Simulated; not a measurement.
# H4Y2, a composed functional: a self-consistent calculation at fixed positions

Program: an electronic-structure code (development build), plane waves with its own PAW datasets. The cell is strained, with displaced atoms. It was generated, and needn't be a real material.

## Input

Lengths are in Å, energies in eV and positions fractional. Keys for the starting density, mixing and convergence are left out.

```yaml
crystal:
  lattice:
    - [-2.761861, 5.214376, 2.812805]
    - [2.487563, -0.019566, 2.577639]
    - [2.523728, 2.515988, -0.055732]
  atoms:
    - { symbol: H, position: [0.111621, 0.392716, 0.277805] }
    - { symbol: H, position: [0.624085, 0.903003, 0.247536] }
    - { symbol: H, position: [0.375472, 0.133463, 0.721931] }
    - { symbol: H, position: [0.868671, 0.647409, 0.749818] }
    - { symbol: "Y", position: [0.019803, 0.99556, 0.978394] }
    - { symbol: "Y", position: [0.505701, 0.463852, 0.046803] }
kpoints:
  mp_grid: { grid: [2, 4, 4], shift: [0, 0, 0] }
magnetization:
  spin_polarized: false
scf:
  occupations: { method: gaussian, width: 0.0181 }
hamiltonian:
  pseudopotentials: { kind: paw }
  xc:
    exchange: pbe
    correlation: pbe
    exx: [{ coeff: 0.248, omega: 0.492 }, { coeff: 0.102 }]
basis:
  ecutwfc: 420
```

## Result

The hybrid ran on the mesh above. Its free energy and density were then corrected to a 3×6×6 mesh, by adding the change that a PBE run showed between the two meshes.

- Free energy: -7769.6337 eV per cell, -1294.9390 eV per atom (its zero depends on the PAW datasets)
- Valence electrons: 26
- k-points at the start of the run: 20
- Spin: not polarised

Electrons near each atom are the smooth valence density's integral over a sphere (radii in Å: H 0.66, Y 1.40). The spheres may overlap, only waves up to 11 Å⁻¹ are summed, and the values aren't ionic charges.

| Atom | Electrons |
|---|---|
| H 1 | 0.71 |
| H 2 | 0.70 |
| H 3 | 0.71 |
| H 4 | 0.69 |
| Y 5 | 8.90 |
| Y 6 | 8.90 |

Long-wave Fourier components of the smooth valence density, as the integral over the cell of the density times exp(-iG·r), in electrons:

| h k l | d, Å | Re | Im |
|---|---|---|---|
| 1 0 0 | 6.263 | -0.04 | -0.72 |
| 2 0 0 | 3.131 | 10.8 | -1.73 |
| 0 1 0 | 3.122 | 0.23 | -1.06 |
| 1 0 1 | 3.071 | 0.30 | 1.98 |
| 0 1 1 | 3.030 | -0.12 | 1.39 |
| 0 0 1 | 3.002 | 9.85 | -0.80 |
| 1 -1 0 | 2.952 | 9.81 | -2.08 |
| 1 1 1 | 2.919 | 10.3 | -0.33 |
| 1 1 0 | 2.659 | 6.22 | 0.67 |
| 1 -1 -1 | 2.569 | 5.90 | -1.51 |
| 2 0 1 | 2.564 | 5.70 | -2.25 |
| 1 0 -1 | 2.448 | -0.04 | -1.82 |
| 2 1 1 | 2.379 | -0.08 | 0.13 |
| 2 -1 0 | 2.371 | 0.04 | 0.19 |

This state isn't known to be the ground state.
